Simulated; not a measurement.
# PbCu6O8, r2SCAN: a self-consistent calculation at fixed positions

Program: an electronic-structure code (development build), plane waves with its own PAW datasets. The cell is strained, with displaced atoms. It was generated, and needn't be a real material.

## Input

Lengths are in Å, energies in eV and positions fractional. Keys for the starting density, mixing and convergence are left out.

```yaml
crystal:
  lattice:
    - [-0.050063, 4.350562, 4.532761]
    - [4.367147, -0.013404, 4.496102]
    - [4.367325, 4.314081, -0.013582]
  atoms:
    - { symbol: Pb, position: [0.005728, 0.000588, 0.996311] }
    - { symbol: Cu, position: [0.502954, 0.003388, 0.000595] }
    - { symbol: Cu, position: [0.490081, 0.009563, 0.504095] }
    - { symbol: Cu, position: [0.007767, 0.502778, 0.496034] }
    - { symbol: Cu, position: [0.001325, 0.496176, 0.999888] }
    - { symbol: Cu, position: [0.507975, 0.49257, 0.996554] }
    - { symbol: Cu, position: [0.998939, 0.996151, 0.510048] }
    - { symbol: O, position: [0.24829, 0.255642, 0.24822] }
    - { symbol: O, position: [0.755937, 0.745702, 0.75336] }
    - { symbol: O, position: [0.745124, 0.2556, 0.250295] }
    - { symbol: O, position: [0.243427, 0.749349, 0.253989] }
    - { symbol: O, position: [0.258354, 0.749994, 0.749091] }
    - { symbol: O, position: [0.75079, 0.250324, 0.744112] }
    - { symbol: O, position: [0.251999, 0.256947, 0.743505] }
    - { symbol: O, position: [0.752807, 0.747124, 0.242757] }
kpoints:
  mp_grid: { grid: [4, 4, 4], shift: [0.5, 0.0, 0.0] }
magnetization:
  spin_polarized: false
scf:
  occupations: { method: fermi_dirac }
  lower_state_search: "off"
hamiltonian:
  pseudopotentials: { kind: paw }
  xc: r2scan
basis:
  ecutwfc: 500
```

## Result

- Free energy: -56243.2393 eV per cell, -3749.5493 eV per atom (its zero depends on the PAW datasets)
- Energy extrapolated to zero smearing: -56243.0744 eV per cell
- Valence electrons: 176
- k-points at the start of the run: 32
- Spin: not polarised

Electrons near each atom are the smooth valence density's integral over a sphere (radii in Å: Pb 1.40, Cu 1.40, O 0.95). The spheres may overlap, only waves up to 11 Å⁻¹ are summed, and the values aren't ionic charges.

| Atom | Electrons |
|---|---|
| Pb 1 | 12.30 |
| Cu 2 | 18.35 |
| Cu 3 | 18.34 |
| Cu 4 | 18.40 |
| Cu 5 | 18.42 |
| Cu 6 | 18.39 |
| Cu 7 | 18.38 |
| O 8 | 5.58 |
| O 9 | 5.57 |
| O 10 | 5.57 |
| O 11 | 5.59 |
| O 12 | 5.59 |
| O 13 | 5.58 |
| O 14 | 5.60 |
| O 15 | 5.57 |

Long-wave Fourier components of the smooth valence density, as the integral over the cell of the density times exp(-iG·r), in electrons:

| h k l | d, Å | Re | Im |
|---|---|---|---|
| 1 0 0 | 5.146 | 10.8 | -1.12 |
| 0 1 0 | 5.091 | 9.73 | -1.89 |
| 0 0 1 | 5.089 | 10.5 | 1.63 |
| 1 1 1 | 5.069 | 10.4 | 0.04 |
| 1 1 0 | 4.521 | -22.8 | 1.89 |
| 0 1 1 | 4.392 | -22.7 | 1.08 |
| 1 0 1 | 4.339 | -22.7 | 2.64 |
| 1 0 -1 | 3.168 | -21.7 | 2.74 |
| 2 1 1 | 3.138 | -21.8 | -3.57 |
| 1 2 1 | 3.133 | -21.6 | 0.57 |
| 0 1 -1 | 3.122 | -21.6 | -2.21 |
| 1 -1 0 | 3.104 | -21.6 | -3.14 |
| 1 1 2 | 3.069 | -21.6 | 0.86 |
| 2 1 0 | 2.724 | 6.68 | 2.36 |

This state isn't known to be the ground state.
